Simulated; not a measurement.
# K4Ni2O4, r2SCAN +U: a self-consistent calculation at fixed positions

Program: an electronic-structure code (development build), plane waves with its own PAW datasets. The cell matches entry 1530497 of the Crystallography Open Database, at 1.008 times its volume per atom.

## Input

Lengths are in Å, energies in eV and positions fractional. Keys for the starting density, mixing and convergence are left out.

```yaml
crystal:
  lattice:
    - [0.0, 0.0, 12.87161157]
    - [-3.96302547, 3.96302547, 0.0]
    - [1.98151274, 1.98151274, -6.43580579]
  atoms:
    - { symbol: K, position: [0.1574, 0.5, 0.0] }
    - { symbol: K, position: [0.6574, 0.0, 0.0] }
    - { symbol: K, position: [0.3426, 0.0, 0.0] }
    - { symbol: K, position: [0.8426, 0.5, 0.0] }
    - { symbol: Ni, position: [0.0, 0.0, 0.0], spin: 2.0 }
    - { symbol: Ni, position: [0.5, 0.5, 0.0], spin: -2.0 }
    - { symbol: O, position: [0.3686, 0.5, 0.0] }
    - { symbol: O, position: [0.8686, 0.0, 0.0] }
    - { symbol: O, position: [0.1314, 0.0, 0.0] }
    - { symbol: O, position: [0.6314, 0.5, 0.0] }
kpoints:
  mp_grid: { grid: [4, 3, 6], shift: [0.0, 0.5, 0.5] }
magnetization:
  spin_polarized: true
scf:
  occupations: { method: fermi_dirac, width: 0.0283 }
hamiltonian:
  pseudopotentials: { kind: paw }
  xc: r2scan
  hubbard:
    projectors: all-electron-ortho-atomic
    sites: [{ species: Ni, l: d, u_eff: 1.36 }]
basis:
  ecutwfc: 500
```

## Result

- Free energy: -20136.7314 eV per cell, -2013.6731 eV per atom (its zero depends on the PAW datasets)
- Energy extrapolated to zero smearing: -20136.7314 eV per cell
- Valence electrons: 96
- k-points at the start of the run: 24
- Spin: collinear
- Total spin moment of the cell: about 0.0 μB

Electrons near each atom are the smooth valence density's integral over a sphere (radii in Å: K 1.40, Ni 1.38, O 0.95). The spheres may overlap, only waves up to 11 Å⁻¹ are summed, and the values aren't ionic charges. The spin moments are the program's own, from other spheres that don't overlap.

| Atom | Electrons | Spin moment, μB |
|---|---|---|
| K 1 | 7.86 | 0.00 |
| K 2 | 7.86 | 0.00 |
| K 3 | 7.86 | 0.00 |
| K 4 | 7.86 | 0.00 |
| Ni 5 | 18.62 | 1.33 |
| Ni 6 | 18.62 | -1.33 |
| O 7 | 5.67 | -0.28 |
| O 8 | 5.67 | 0.28 |
| O 9 | 5.67 | 0.28 |
| O 10 | 5.67 | -0.28 |

Long-wave Fourier components of the smooth valence density, as its integral over the cell times exp(-iG·r), in electrons:

| h k l | d, Å | Re | Im |
|---|---|---|---|
| 2 0 -1 | 6.436 | 19.4 | 0.00 |
| 1 1 -1 | 3.788 | 30.3 | 0.00 |
| 1 -1 -1 | 3.788 | 30.3 | 0.00 |
| 1 1 0 | 3.788 | 30.3 | 0.00 |
| 1 -1 0 | 3.788 | 30.3 | 0.00 |
| 4 0 -2 | 3.218 | -5.88 | 0.00 |
| 3 1 -2 | 2.911 | 31.9 | 0.00 |
| 3 -1 -2 | 2.911 | 31.9 | 0.00 |
| 3 1 -1 | 2.911 | 31.9 | 0.00 |
| 3 -1 -1 | 2.911 | 31.9 | 0.00 |
| 0 0 1 | 2.802 | 62.1 | 0.00 |
| 0 2 0 | 2.802 | 62.1 | 0.00 |
| 2 0 -2 | 2.569 | 16.4 | 0.00 |
| 2 0 0 | 2.569 | 16.4 | 0.00 |

This state isn't known to be the ground state.
